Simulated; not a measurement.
# Fe2O2Ru2, a composed functional: a self-consistent calculation at fixed positions

Program: an electronic-structure code (development build), plane waves with its own PAW datasets. The cell is a known structure type with other elements put in, then strained and with its atoms displaced. It was generated, and needn't be a real material.

## Input

Lengths are in Å, energies in eV and positions fractional. Keys for the starting density, mixing and convergence are left out.

```yaml
crystal:
  lattice:
    - [3.123803, -0.061337, -0.010277]
    - [-0.061337, 3.113619, 0.085319]
    - [-0.020591, 0.170941, 6.136002]
  atoms:
    - { symbol: Fe, position: [0.515595, 0.004238, 0.656364], spin: 2.8 }
    - { symbol: Fe, position: [0.006717, 0.509777, 0.347354], spin: -2.8 }
    - { symbol: O, position: [0.00449, 0.999447, 0.998727] }
    - { symbol: O, position: [0.502361, 0.513103, 0.99542] }
    - { symbol: Ru, position: [0.499224, 0.999254, 0.142548], spin: 1.4 }
    - { symbol: Ru, position: [0.002502, 0.492152, 0.852259], spin: -1.4 }
  symmetry: { detect: false, time_reversal: true }
kpoints:
  mp_grid: { grid: [4, 4, 2], shift: [0, 0, 0] }
magnetization:
  spin_polarized: true
scf:
  occupations: { method: fermi_dirac }
hamiltonian:
  pseudopotentials: { kind: paw }
  xc: { exchange: pbesol, correlation: pbesol, exx: { coeff: 0.14 } }
basis:
  ecutwfc: 420
```

## Result

The hybrid ran on the mesh above. Its free energy and density were then corrected to a 6×6×3 mesh, by adding the change that a PBEsol run showed between the two meshes.

- Free energy: -21670.9315 eV per cell, -3611.8219 eV per atom (its zero depends on the PAW datasets)
- Valence electrons: 76
- k-points at the start of the run: 20
- Spin: collinear
- Total spin moment of the cell: about -6.0 μB

Electrons near each atom are the smooth valence density's integral over a sphere (radii in Å: Fe 1.40, O 0.95, Ru 1.40). The spheres may overlap, only waves up to 11 Å⁻¹ are summed, and the values aren't ionic charges. The spin moments are the program's own, from other spheres that don't overlap.

| Atom | Electrons | Spin moment, μB |
|---|---|---|
| Fe 1 | 15.71 | -3.06 |
| Fe 2 | 15.65 | -3.07 |
| O 3 | 6.36 | 0.00 |
| O 4 | 6.35 | -0.01 |
| Ru 5 | 17.37 | -0.10 |
| Ru 6 | 17.44 | -0.10 |

Long-wave Fourier components of the smooth valence density, as its integral over the cell times exp(-iG·r), in electrons:

| h k l | d, Å | Re | Im |
|---|---|---|---|
| 0 0 1 | 6.129 | 11.5 | 0.67 |
| 1 0 0 | 3.122 | 0.05 | 0.38 |
| 0 1 0 | 3.108 | 0.05 | 0.34 |
| 0 0 2 | 3.064 | -4.61 | 0.35 |
| 0 1 1 | 2.836 | 1.66 | 3.50 |
| 1 0 -1 | 2.788 | 0.73 | 3.27 |
| 1 0 1 | 2.776 | -1.65 | -4.27 |
| 0 1 -1 | 2.713 | -0.72 | -3.87 |
| 1 -1 0 | 2.247 | -25.6 | 1.06 |
| 0 1 2 | 2.245 | -0.38 | -30.5 |
| 1 0 -2 | 2.192 | -1.29 | -29.9 |
| 1 0 2 | 2.182 | 1.21 | 29.3 |
| 1 1 0 | 2.161 | -24.3 | 1.34 |
| 1 -1 -1 | 2.140 | 9.62 | 0.22 |

This state isn't known to be the ground state.
